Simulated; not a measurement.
# Zn8Sb8, a composed functional: a self-consistent calculation at fixed positions

Program: an electronic-structure code (development build), plane waves with its own PAW datasets. The cell is strained, with displaced atoms. It was generated, and needn't be a real material.

## Input

Lengths are in Å, energies in eV and positions fractional. Keys for the starting density, mixing and convergence are left out.

```yaml
crystal:
  lattice:
    - [6.199127, 0.14458, -0.26339]
    - [0.179992, 7.669624, 0.115969]
    - [-0.343746, 0.121572, 8.080692]
  atoms:
    - { symbol: Zn, position: [0.445589, 0.075305, 0.833516] }
    - { symbol: Zn, position: [0.073801, 0.911388, 0.357169] }
    - { symbol: Zn, position: [0.94173, 0.397011, 0.137954] }
    - { symbol: Zn, position: [0.610583, 0.621268, 0.611062] }
    - { symbol: Zn, position: [0.544099, 0.866001, 0.1355] }
    - { symbol: Zn, position: [0.937366, 0.12013, 0.656762] }
    - { symbol: Zn, position: [0.005701, 0.614464, 0.84498] }
    - { symbol: Zn, position: [0.458157, 0.357076, 0.361736] }
    - { symbol: Sb, position: [0.070166, 0.085823, 0.112493] }
    - { symbol: Sb, position: [0.343962, 0.931978, 0.609364] }
    - { symbol: Sb, position: [0.65334, 0.445074, 0.886536] }
    - { symbol: Sb, position: [0.835948, 0.610913, 0.392626] }
    - { symbol: Sb, position: [0.833333, 0.893051, 0.874659] }
    - { symbol: Sb, position: [0.635323, 0.079755, 0.397974] }
    - { symbol: Sb, position: [0.358503, 0.576024, 0.113124] }
    - { symbol: Sb, position: [0.169636, 0.395714, 0.624276] }
kpoints:
  mp_grid: { grid: [3, 3, 3], shift: [0.5, 0.5, 0.5] }
magnetization:
  spin_polarized: false
scf:
  occupations: { method: fermi_dirac }
  lower_state_search: "off"
hamiltonian:
  pseudopotentials: { kind: paw }
  xc: { exchange: { slater: 0.75, pbe: 0.25 }, correlation: lda }
basis:
  ecutwfc: 420
```

## Result

- Free energy: -77278.2332 eV per cell, -4829.8896 eV per atom (its zero depends on the PAW datasets)
- Energy extrapolated to zero smearing: -77278.1993 eV per cell
- Valence electrons: 216
- k-points at the start of the run: 14
- Spin: not polarised

Electrons near each atom are the smooth valence density's integral over a sphere (radii in Å: Zn 1.40, Sb 1.40). The spheres may overlap, only waves up to 11 Å⁻¹ are summed, and the values aren't ionic charges.

| Atom | Electrons |
|---|---|
| Zn 1 | 11.39 |
| Zn 2 | 11.42 |
| Zn 3 | 11.29 |
| Zn 4 | 11.43 |
| Zn 5 | 11.18 |
| Zn 6 | 11.28 |
| Zn 7 | 11.41 |
| Zn 8 | 11.38 |
| Sb 9 | 13.27 |
| Sb 10 | 13.39 |
| Sb 11 | 13.25 |
| Sb 12 | 13.21 |
| Sb 13 | 13.30 |
| Sb 14 | 13.26 |
| Sb 15 | 13.19 |
| Sb 16 | 13.09 |

Long-wave Fourier components of the smooth valence density, as its integral over the cell times exp(-iG·r), in electrons:

| h k l | d, Å | Re | Im |
|---|---|---|---|
| 0 0 1 | 8.056 | -3.65 | 3.64 |
| 0 1 0 | 7.660 | 3.15 | 3.76 |
| 1 0 0 | 6.177 | 1.06 | 11.2 |
| 0 1 1 | 5.645 | -6.47 | 5.95 |
| 0 1 -1 | 5.461 | -4.82 | 3.17 |
| 1 0 -1 | 5.119 | 8.93 | 1.55 |
| 1 1 0 | 4.927 | -7.88 | -8.85 |
| 1 0 1 | 4.710 | 3.55 | 5.16 |
| 1 -1 0 | 4.698 | 9.30 | -3.12 |
| 1 1 -1 | 4.295 | 3.82 | 9.96 |
| 1 -1 -1 | 4.219 | -6.09 | 11.4 |
| 1 1 1 | 4.118 | 5.76 | -15.2 |
| 0 0 2 | 4.028 | -4.37 | -1.63 |
| 1 -1 1 | 3.915 | 2.15 | 8.52 |

This state isn't known to be the ground state.
